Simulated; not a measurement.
# Sr4H4I4, a composed functional: a self-consistent calculation at fixed positions

Program: an electronic-structure code (development build), plane waves with its own PAW datasets. The cell is disordered. It was generated, and needn't be a real material.

## Input

Lengths are in Å, energies in eV and positions fractional. Keys for the starting density, mixing and convergence are left out.

```yaml
crystal:
  lattice:
    - [6.376325, -0.823788, -0.416891]
    - [-0.510589, 7.094666, 0.357249]
    - [-0.917297, -0.187589, 7.362785]
  atoms:
    - { symbol: Sr, position: [0.886661, 0.34309, 0.999762] }
    - { symbol: Sr, position: [0.11313, 0.849214, 0.864205] }
    - { symbol: Sr, position: [0.595582, 0.984866, 0.620868] }
    - { symbol: Sr, position: [0.401152, 0.395344, 0.34036] }
    - { symbol: H, position: [0.229533, 0.737781, 0.487294] }
    - { symbol: H, position: [0.981466, 0.692828, 0.214069] }
    - { symbol: H, position: [0.444198, 0.062158, 0.090981] }
    - { symbol: H, position: [0.100901, 0.467636, 0.7347] }
    - { symbol: I, position: [0.435649, 0.520239, 0.899588] }
    - { symbol: I, position: [0.916917, 0.365827, 0.457582] }
    - { symbol: I, position: [0.049182, 0.987996, 0.418057] }
    - { symbol: I, position: [0.701672, 0.877902, 0.08589] }
kpoints:
  mp_grid: { grid: [3, 3, 3], shift: [0.5, 0.0, 0.5] }
magnetization:
  spin_polarized: false
scf:
  occupations: { method: gaussian, width: 0.0187 }
  lower_state_search: "off"
hamiltonian:
  pseudopotentials: { kind: paw }
  xc: { exchange: { b88: 0.78, pbe: 0.22 }, correlation: lda }
basis:
  ecutwfc: 420
```

## Result

- Free energy: -44818.5696 eV per cell, -3734.8808 eV per atom (its zero depends on the PAW datasets)
- Energy extrapolated to zero smearing: -44818.5688 eV per cell
- Valence electrons: 112
- k-points at the start of the run: 14
- Spin: not polarised

Electrons near each atom are the smooth valence density's integral over a sphere (radii in Å: Sr 1.40, H 0.66, I 1.40). The spheres may overlap, only waves up to 11 Å⁻¹ are summed, and the values aren't ionic charges.

| Atom | Electrons |
|---|---|
| Sr 1 | 8.04 |
| Sr 2 | 8.00 |
| Sr 3 | 8.02 |
| Sr 4 | 7.99 |
| H 5 | 0.60 |
| H 6 | 0.59 |
| H 7 | 0.61 |
| H 8 | 0.64 |
| I 9 | 15.20 |
| I 10 | 15.19 |
| I 11 | 15.22 |
| I 12 | 15.22 |

Long-wave Fourier components of the smooth valence density, as its integral over the cell times exp(-iG·r), in electrons:

| h k l | d, Å | Re | Im |
|---|---|---|---|
| 0 0 1 | 7.296 | 0.73 | -6.17 |
| 0 1 0 | 6.976 | 2.27 | -0.77 |
| 1 0 0 | 6.207 | 9.01 | 9.18 |
| 1 0 -1 | 5.215 | -29.3 | 15.7 |
| 1 -1 0 | 5.177 | 9.30 | 16.9 |
| 0 1 -1 | 5.051 | -2.30 | 23.5 |
| 0 1 1 | 5.033 | -14.0 | 11.3 |
| 1 -1 -1 | 4.551 | 9.01 | 18.0 |
| 1 0 1 | 4.356 | -13.6 | -4.05 |
| 1 1 0 | 4.237 | 13.0 | -0.14 |
| 1 -1 1 | 3.955 | 9.47 | 1.40 |
| 1 1 -1 | 3.882 | -0.86 | 5.31 |
| 0 0 2 | 3.648 | 28.0 | 20.6 |
| 0 2 0 | 3.488 | 24.2 | 36.8 |

This state isn't known to be the ground state.
